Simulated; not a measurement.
# Se2KPt2, PBE with spin-orbit coupling: a self-consistent calculation at fixed positions

Program: an electronic-structure code (development build), plane waves with its own PAW datasets. The cell is a known structure type with other elements put in, then strained and with its atoms displaced. It was generated, and needn't be a real material.

## Input

Lengths are in Å, energies in eV and positions fractional. Keys for the starting density, mixing and convergence are left out.

```yaml
crystal:
  lattice:
    - [-0.034275, 4.16698, -0.037634]
    - [4.04613, -0.034275, 0.003304]
    - [2.000239, 2.131147, -7.026136]
  atoms:
    - { symbol: Se, position: [0.36612, 0.376539, 0.278876] }
    - { symbol: Se, position: [0.643927, 0.670115, 0.704658] }
    - { symbol: K, position: [0.012587, 0.987765, 0.001628] }
    - { symbol: Pt, position: [0.743079, 0.246577, 0.504052] }
    - { symbol: Pt, position: [0.238579, 0.769128, 0.503446] }
kpoints:
  mp_grid: { grid: [5, 5, 3], shift: [0.5, 0.5, 0.5] }
magnetization:
  noncollinear: true
  spin_orbit: true
scf:
  occupations: { method: fermi_dirac, width: 0.1 }
hamiltonian:
  pseudopotentials: { kind: paw_fr }
  xc: pbe
basis:
  ecutwfc: 420
```

## Result

- Free energy: -37592.6606 eV per cell, -7518.5321 eV per atom (its zero depends on the PAW datasets)
- Energy extrapolated to zero smearing: -37592.5806 eV per cell
- Valence electrons: 77
- k-points at the start of the run: 38
- Spin: spinor wavefunctions, with every site's spin moment under 0.01 μB

Electrons near each atom are the smooth valence density's integral over a sphere (radii in Å: Se 1.40, K 1.40, Pt 1.40). The spheres may overlap, only waves up to 11 Å⁻¹ are summed, and the values aren't ionic charges.

| Atom | Electrons |
|---|---|
| Se 1 | 15.12 |
| Se 2 | 15.29 |
| K 3 | 7.82 |
| Pt 4 | 17.08 |
| Pt 5 | 17.06 |

Long-wave Fourier components of the smooth valence density, as its integral over the cell times exp(-iG·r), in electrons:

| h k l | d, Å | Re | Im |
|---|---|---|---|
| 0 0 1 | 7.008 | -31.6 | 0.32 |
| 1 0 1 | 4.013 | -9.36 | -0.84 |
| 1 0 0 | 3.974 | -9.67 | 0.00 |
| 0 1 0 | 3.889 | -6.99 | 2.55 |
| 0 1 1 | 3.886 | -11.5 | 2.09 |
| 0 0 2 | 3.504 | 9.02 | -3.52 |
| 1 0 2 | 3.138 | 25.9 | 0.95 |
| 1 0 -1 | 3.082 | 24.4 | -2.00 |
| 0 1 -1 | 3.061 | 23.1 | -3.44 |
| 0 1 2 | 3.056 | 26.1 | -0.69 |
| 1 -1 0 | 2.927 | 5.09 | -0.57 |
| 1 1 1 | 2.878 | 4.99 | -2.42 |
| 1 -1 1 | 2.714 | 18.5 | -0.07 |
| 1 -1 -1 | 2.688 | 20.0 | 1.63 |

This state isn't known to be the ground state.
